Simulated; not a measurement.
# ErFAg2, PBE: a self-consistent calculation at fixed positions

Program: an electronic-structure code (development build), plane waves with its own PAW datasets. The cell is a known structure type with other elements put in, then strained and with its atoms displaced. It was generated, and needn't be a real material.

## Input

Lengths are in Å, energies in eV and positions fractional. Keys for the starting density, mixing and convergence are left out.

```yaml
crystal:
  lattice:
    - [-0.014786, 3.259993, 3.168545]
    - [3.211056, -0.032123, 3.185883]
    - [3.198776, 3.26505, -0.019843]
  atoms:
    - { symbol: Er, position: [0.969993, 0.969526, 0.035868] }
    - { symbol: F, position: [0.441418, 0.490673, 0.480304] }
    - { symbol: Ag, position: [0.285972, 0.283907, 0.179609] }
    - { symbol: Ag, position: [0.753861, 0.757062, 0.737024] }
kpoints:
  mp_grid: { grid: [5, 5, 5], shift: [0.0, 0.0, 0.0] }
magnetization:
  spin_polarized: false
scf:
  occupations: { method: gaussian, width: 0.0206 }
  lower_state_search: "off"
hamiltonian:
  pseudopotentials: { kind: paw }
  xc: pbe
basis:
  ecutwfc: 420
```

## Result

- Free energy: -28073.0719 eV per cell, -7018.2680 eV per atom (its zero depends on the PAW datasets)
- Energy extrapolated to zero smearing: -28073.0660 eV per cell
- Valence electrons: 67
- k-points at the start of the run: 63
- Spin: not polarised

Electrons near each atom are the smooth valence density's integral over a sphere (radii in Å: Er 1.40, F 0.96, Ag 1.40). The spheres may overlap, only waves up to 11 Å⁻¹ are summed, and the values aren't ionic charges.

| Atom | Electrons |
|---|---|
| Er 1 | 20.27 |
| F 2 | 6.61 |
| Ag 3 | 18.20 |
| Ag 4 | 18.19 |

Long-wave Fourier components of the smooth valence density, as its integral over the cell times exp(-iG·r), in electrons:

| h k l | d, Å | Re | Im |
|---|---|---|---|
| 0 1 0 | 3.748 | 7.76 | 3.09 |
| 0 0 1 | 3.729 | 15.1 | -3.06 |
| 1 0 0 | 3.721 | 7.63 | 1.30 |
| 1 1 1 | 3.699 | 11.2 | -0.59 |
| 1 0 1 | 3.278 | -6.09 | -1.57 |
| 0 1 1 | 3.212 | -5.34 | -3.00 |
| 1 1 0 | 3.187 | -5.83 | 14.4 |
| 1 -1 0 | 2.304 | 36.1 | 1.43 |
| 0 1 -1 | 2.298 | 33.1 | -2.77 |
| 1 1 2 | 2.285 | 34.0 | 7.18 |
| 2 1 1 | 2.272 | 33.1 | 5.28 |
| 1 0 -1 | 2.263 | 32.4 | -1.26 |
| 1 2 1 | 2.261 | 33.9 | 4.21 |
| 1 -1 1 | 1.979 | 8.89 | -3.25 |

This state isn't known to be the ground state.
